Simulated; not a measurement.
# O6Ti2Hg2, PBE: a self-consistent calculation at fixed positions

Program: an electronic-structure code (development build), plane waves with its own PAW datasets. The cell is a slab in vacuum. It was generated, and needn't be a real material.

## Input

Lengths are in Å, energies in eV and positions fractional. Keys for the starting density, mixing and convergence are left out.

```yaml
crystal:
  lattice:
    - [5.487842, 0.0, 0.0]
    - [-0.098611, 5.287637, 0.0]
    - [0.0, 0.0, 14.932458]
  atoms:
    - { symbol: O, position: [0.917148, 0.546882, 0.090596] }
    - { symbol: O, position: [0.844884, 0.051884, 0.049404] }
    - { symbol: O, position: [0.125982, 0.926184, 0.192656] }
    - { symbol: O, position: [0.427912, 0.635572, 0.093127] }
    - { symbol: O, position: [0.351265, 0.147269, 0.052409] }
    - { symbol: O, position: [0.616358, 0.25991, 0.193064] }
    - { symbol: Ti, position: [0.138384, 0.841601, 0.071588] }
    - { symbol: Ti, position: [0.632421, 0.355583, 0.071268] }
    - { symbol: Hg, position: [0.126371, 0.331213, 0.191075] }
    - { symbol: Hg, position: [0.625002, 0.845211, 0.192598] }
kpoints:
  mp_grid: { grid: [4, 4, 1], shift: [0.5, 0.5, 0.0] }
magnetization:
  spin_polarized: false
scf:
  occupations: { method: fermi_dirac }
  lower_state_search: "off"
hamiltonian:
  pseudopotentials: { kind: paw }
  xc: pbe
basis:
  ecutwfc: 420
```

## Result

- Free energy: -36030.5942 eV per cell, -3603.0594 eV per atom (its zero depends on the PAW datasets)
- Energy extrapolated to zero smearing: -36030.5786 eV per cell
- Valence electrons: 100
- k-points at the start of the run: 8
- Spin: not polarised

Electrons near each atom are the smooth valence density's integral over a sphere (radii in Å: O 0.95, Ti 1.40, Hg 1.40). The spheres may overlap, only waves up to 11 Å⁻¹ are summed, and the values aren't ionic charges.

| Atom | Electrons |
|---|---|
| O 1 | 5.73 |
| O 2 | 5.60 |
| O 3 | 5.59 |
| O 4 | 5.73 |
| O 5 | 5.65 |
| O 6 | 5.57 |
| Ti 7 | 11.68 |
| Ti 8 | 12.03 |
| Hg 9 | 18.44 |
| Hg 10 | 18.45 |

Long-wave Fourier components of the smooth valence density, as its integral over the cell times exp(-iG·r), in electrons:

| h k l | d, Å | Re | Im |
|---|---|---|---|
| 0 0 1 | 14.932 | 60.5 | -68.0 |
| 0 0 2 | 7.466 | -8.56 | -66.4 |
| 1 0 0 | 5.487 | -0.97 | -0.08 |
| 0 1 0 | 5.288 | 5.07 | -3.97 |
| 1 0 1 | 5.150 | -0.77 | 0.79 |
| 1 0 -1 | 5.150 | -0.22 | -0.70 |
| 0 1 1 | 4.984 | 0.09 | -5.22 |
| 0 1 -1 | 4.984 | 4.32 | 0.79 |
| 0 0 3 | 4.978 | -30.2 | -18.2 |
| 1 0 2 | 4.421 | -0.14 | 1.03 |
| 1 0 -2 | 4.421 | 0.60 | -0.24 |
| 0 1 2 | 4.315 | -2.09 | 0.10 |
| 0 1 -2 | 4.315 | -0.72 | 0.29 |
| 1 -1 0 | 3.843 | 2.17 | 4.75 |

This state isn't known to be the ground state.
